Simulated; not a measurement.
# Sn, LDA: a self-consistent calculation at fixed positions

Program: an electronic-structure code (development build), plane waves with its own PAW datasets. The system is an isolated atom, molecule or cluster in a periodic box.

## Input

Lengths are in Å, energies in eV and positions fractional. Keys for the starting density, mixing and convergence are left out.

```yaml
crystal:
  lattice:
    - [8.277343, 0.0, 0.0]
    - [0.0, 8.940862, 0.0]
    - [0.0, 0.0, 11.450544]
  atoms:
    - { symbol: Sn, position: [0.134453, 0.562687, 0.291685] }
kpoints:
  mp_grid: { grid: [1, 1, 1], shift: [0.0, 0.0, 0.0] }
magnetization:
  spin_polarized: false
scf:
  occupations: { method: fermi_dirac, width: 0.0167 }
  lower_state_search: "off"
hamiltonian:
  pseudopotentials: { kind: paw }
  xc: lda
basis:
  ecutwfc: 420
```

## Result

- Free energy: -5875.1001 eV per cell, -5875.1001 eV per atom (its zero depends on the PAW datasets)
- Energy extrapolated to zero smearing: -5875.0682 eV per cell
- Valence electrons: 14
- k-points at the start of the run: 1
- Spin: not polarised

Electrons near each atom are the smooth valence density's integral over a sphere (radii in Å: Sn 1.40). The spheres may overlap, only waves up to 11 Å⁻¹ are summed, and the values aren't ionic charges.

| Atom | Electrons |
|---|---|
| Sn 1 | 11.98 |

Long-wave Fourier components of the smooth valence density, as its integral over the cell times exp(-iG·r), in electrons:

| h k l | d, Å | Re | Im |
|---|---|---|---|
| 0 0 1 | 11.450 | -3.45 | -12.9 |
| 0 1 0 | 8.941 | -11.9 | 4.96 |
| 1 0 0 | 8.277 | 8.47 | -9.55 |
| 0 1 1 | 7.047 | 7.52 | 9.77 |
| 0 1 -1 | 7.047 | -1.62 | -12.2 |
| 1 0 1 | 6.708 | -10.9 | -5.46 |
| 1 0 -1 | 6.708 | 6.72 | 10.2 |
| 1 1 0 | 6.074 | -3.87 | 11.2 |
| 1 -1 0 | 6.074 | -10.7 | 5.18 |
| 0 0 2 | 5.725 | -10.1 | 5.81 |
| 1 1 1 | 5.366 | 11.4 | 0.80 |
| 1 1 -1 | 5.366 | -9.43 | -6.37 |
| 1 -1 1 | 5.366 | 7.45 | 8.61 |
| 1 -1 -1 | 5.366 | -2.14 | -11.2 |

This state isn't known to be the ground state.
